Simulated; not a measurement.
# Re8V4F, r2SCAN: a self-consistent calculation at fixed positions

Program: an electronic-structure code (development build), plane waves with its own PAW datasets. The cell is a crystal's, with a point defect. It was generated, and needn't be a real material.

## Input

Lengths are in Å, energies in eV and positions fractional. Keys for the starting density, mixing and convergence are left out.

```yaml
crystal:
  lattice:
    - [2.654376, 4.43406, -0.046269]
    - [2.672054, -4.444844, 0.027025]
    - [0.029072, 0.067546, -8.015143]
  atoms:
    - { symbol: Re, position: [0.012065, 0.010608, 0.022669] }
    - { symbol: Re, position: [0.993531, 0.974965, 0.489583] }
    - { symbol: V, position: [0.297435, 0.644554, 0.925751] }
    - { symbol: V, position: [0.691997, 0.327462, 0.440796] }
    - { symbol: V, position: [0.635868, 0.324408, 0.053389] }
    - { symbol: V, position: [0.347794, 0.676203, 0.583746] }
    - { symbol: Re, position: [0.382379, 0.162569, 0.745587] }
    - { symbol: Re, position: [0.664651, 0.813246, 0.263834] }
    - { symbol: Re, position: [0.149624, 0.3342, 0.242621] }
    - { symbol: Re, position: [0.84072, 0.650238, 0.752831] }
    - { symbol: Re, position: [0.863289, 0.188418, 0.759027] }
    - { symbol: Re, position: [0.152944, 0.83988, 0.243418] }
    - { symbol: F, position: [0.654885, 0.010156, 0.560482] }
kpoints:
  mp_grid: { grid: [4, 4, 3], shift: [0.5, 0.0, 0.5] }
magnetization:
  spin_polarized: false
scf:
  occupations: { method: fermi_dirac }
  lower_state_search: "off"
hamiltonian:
  pseudopotentials: { kind: paw }
  xc: r2scan
basis:
  ecutwfc: 500
```

## Result

- Free energy: -99514.4702 eV per cell, -7654.9592 eV per atom (its zero depends on the PAW datasets)
- Energy extrapolated to zero smearing: -99514.2604 eV per cell
- Valence electrons: 179
- k-points at the start of the run: 24
- Spin: not polarised

Electrons near each atom are the smooth valence density's integral over a sphere (radii in Å: Re 1.40, V 1.40, F 0.96). The spheres may overlap, only waves up to 11 Å⁻¹ are summed, and the values aren't ionic charges.

| Atom | Electrons |
|---|---|
| Re 1 | 14.43 |
| Re 2 | 14.55 |
| V 3 | 12.03 |
| V 4 | 12.43 |
| V 5 | 11.99 |
| V 6 | 12.81 |
| Re 7 | 14.03 |
| Re 8 | 14.21 |
| Re 9 | 14.18 |
| Re 10 | 14.04 |
| Re 11 | 14.41 |
| Re 12 | 14.44 |
| F 13 | 7.18 |

Long-wave Fourier components of the smooth valence density, as its integral over the cell times exp(-iG·r), in electrons:

| h k l | d, Å | Re | Im |
|---|---|---|---|
| 0 0 1 | 8.014 | -5.10 | 2.81 |
| 0 1 0 | 4.576 | 16.1 | -1.07 |
| 1 0 0 | 4.559 | 12.2 | 5.43 |
| 1 -1 0 | 4.439 | 5.05 | 0.94 |
| 0 0 2 | 4.007 | -12.4 | -4.66 |
| 1 0 1 | 3.988 | -1.40 | -15.7 |
| 0 1 -1 | 3.978 | -13.0 | -0.96 |
| 0 1 1 | 3.970 | -1.49 | -7.00 |
| 1 0 -1 | 3.938 | 9.56 | -3.09 |
| 1 -1 1 | 3.911 | 7.58 | -15.2 |
| 1 -1 -1 | 3.856 | 0.55 | 4.93 |
| 1 0 2 | 3.032 | -7.41 | 8.05 |
| 0 1 -2 | 3.018 | 3.21 | 2.95 |
| 0 1 2 | 3.011 | 3.04 | -8.03 |

This state isn't known to be the ground state.
